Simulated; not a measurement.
# Hg3PbIn2Ge4, PBE: a self-consistent calculation at fixed positions

Program: an electronic-structure code (development build), plane waves with its own PAW datasets. The cell is a crystal's, with a point defect. It was generated, and needn't be a real material.

## Input

Lengths are in Å, energies in eV and positions fractional. Keys for the starting density, mixing and convergence are left out.

```yaml
crystal:
  lattice:
    - [7.352808, -0.003899, -0.003607]
    - [-0.003899, 7.348374, 0.003536]
    - [-0.002061, 0.002021, 4.194158]
  atoms:
    - { symbol: Hg, position: [0.171925, 0.688302, 0.493684] }
    - { symbol: Pb, position: [0.336195, 0.165646, 0.497236] }
    - { symbol: Hg, position: [0.819425, 0.321995, 0.478418] }
    - { symbol: Hg, position: [0.677517, 0.812101, 0.504704] }
    - { symbol: In, position: [0.000176, 0.00428, 0.993462] }
    - { symbol: In, position: [0.501089, 0.502014, 0.005722] }
    - { symbol: Ge, position: [0.385331, 0.88523, 0.999526] }
    - { symbol: Ge, position: [0.124361, 0.37677, 0.995819] }
    - { symbol: Ge, position: [0.626835, 0.121149, 0.016926] }
    - { symbol: Ge, position: [0.882619, 0.61359, 0.009562] }
kpoints:
  mp_grid: { grid: [3, 3, 4], shift: [0.0, 0.5, 0.5] }
magnetization:
  spin_polarized: false
scf:
  occupations: { method: fermi_dirac, width: 0.0458 }
  lower_state_search: "off"
hamiltonian:
  pseudopotentials: { kind: paw }
  xc: pbe
basis:
  ecutwfc: 420
```

## Result

- Free energy: -81719.9004 eV per cell, -8171.9900 eV per atom (its zero depends on the PAW datasets)
- Energy extrapolated to zero smearing: -81719.8846 eV per cell
- Valence electrons: 156
- k-points at the start of the run: 18
- Spin: not polarised

Electrons near each atom are the smooth valence density's integral over a sphere (radii in Å: Hg 1.40, Pb 1.40, In 1.40, Ge 1.40). The spheres may overlap, only waves up to 11 Å⁻¹ are summed, and the values aren't ionic charges.

| Atom | Electrons |
|---|---|
| Hg 1 | 18.57 |
| Pb 2 | 12.04 |
| Hg 3 | 18.57 |
| Hg 4 | 18.57 |
| In 5 | 11.35 |
| In 6 | 11.34 |
| Ge 7 | 12.90 |
| Ge 8 | 12.84 |
| Ge 9 | 12.88 |
| Ge 10 | 12.82 |

Long-wave Fourier components of the smooth valence density, as its integral over the cell times exp(-iG·r), in electrons:

| h k l | d, Å | Re | Im |
|---|---|---|---|
| 1 0 0 | 7.353 | 1.94 | 6.68 |
| 0 1 0 | 7.348 | -1.67 | 5.64 |
| 1 -1 0 | 5.200 | -21.9 | 1.81 |
| 1 1 0 | 5.195 | -11.3 | -1.69 |
| 0 0 1 | 4.194 | 7.98 | -3.91 |
| 2 0 0 | 3.676 | -10.6 | -4.72 |
| 0 2 0 | 3.674 | -12.7 | 2.93 |
| 1 0 -1 | 3.645 | -4.08 | -5.24 |
| 0 1 1 | 3.644 | -0.19 | -5.68 |
| 1 0 1 | 3.642 | 0.32 | -5.30 |
| 0 1 -1 | 3.641 | 3.63 | -8.29 |
| 2 -1 0 | 3.289 | -6.76 | 1.26 |
| 1 -2 0 | 3.288 | 2.83 | -2.46 |
| 2 1 0 | 3.287 | 9.88 | -2.71 |

This state isn't known to be the ground state.
